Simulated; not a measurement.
# MgSnP4, PBE: a self-consistent calculation at fixed positions

Program: an electronic-structure code (development build), plane waves with its own PAW datasets. The cell is a crystal's, with a point defect. It was generated, and needn't be a real material.

## Input

Lengths are in Å, energies in eV and positions fractional. Keys for the starting density, mixing and convergence are left out.

```yaml
crystal:
  lattice:
    - [-0.01214, 0.028192, 4.153468]
    - [4.247218, -3.532616, 2.039922]
    - [4.213712, 3.478433, -2.064826]
  atoms:
    - { symbol: Mg, position: [0.990062, 0.994962, 0.989473] }
    - { symbol: Sn, position: [0.995514, 0.502825, 0.497191] }
    - { symbol: P, position: [0.007281, 0.723991, 0.757824] }
    - { symbol: P, position: [0.023603, 0.253903, 0.268679] }
    - { symbol: P, position: [0.475362, 0.471968, 0.506819] }
    - { symbol: P, position: [0.717511, 0.785556, 0.217695] }
kpoints:
  mp_grid: { grid: [5, 4, 4], shift: [0.0, 0.5, 0.5] }
magnetization:
  spin_polarized: false
scf:
  occupations: { method: fermi_dirac }
  lower_state_search: "off"
hamiltonian:
  pseudopotentials: { kind: paw }
  xc: pbe
basis:
  ecutwfc: 420
```

## Result

- Free energy: -10952.9360 eV per cell, -1825.4893 eV per atom (its zero depends on the PAW datasets)
- Energy extrapolated to zero smearing: -10952.8792 eV per cell
- Valence electrons: 44
- k-points at the start of the run: 40
- Spin: not polarised

Electrons near each atom are the smooth valence density's integral over a sphere (radii in Å: Mg 1.40, Sn 1.40, P 1.39). The spheres may overlap, only waves up to 11 Å⁻¹ are summed, and the values aren't ionic charges.

| Atom | Electrons |
|---|---|
| Mg 1 | 9.41 |
| Sn 2 | 14.37 |
| P 3 | 4.89 |
| P 4 | 4.87 |
| P 5 | 5.43 |
| P 6 | 4.97 |

Long-wave Fourier components of the smooth valence density, as its integral over the cell times exp(-iG·r), in electrons:

| h k l | d, Å | Re | Im |
|---|---|---|---|
| 0 1 0 | 5.445 | -6.32 | 3.48 |
| 0 0 1 | 5.377 | -5.97 | -3.08 |
| 0 1 1 | 4.230 | 18.1 | 1.24 |
| 1 0 -1 | 3.737 | -1.64 | 0.40 |
| 1 1 0 | 3.720 | -2.60 | 1.59 |
| 1 0 0 | 3.598 | 18.9 | 2.30 |
| 1 1 -1 | 3.556 | 18.9 | -2.89 |
| 0 1 -1 | 3.519 | 21.5 | 1.72 |
| 1 -1 -1 | 2.757 | 9.68 | 1.57 |
| 1 1 1 | 2.725 | 9.74 | 2.57 |
| 1 2 0 | 2.724 | 9.90 | -1.40 |
| 0 2 0 | 2.723 | 11.6 | 1.03 |
| 1 0 -2 | 2.720 | 9.80 | -2.50 |
| 0 0 2 | 2.688 | 11.5 | 0.86 |

This state isn't known to be the ground state.
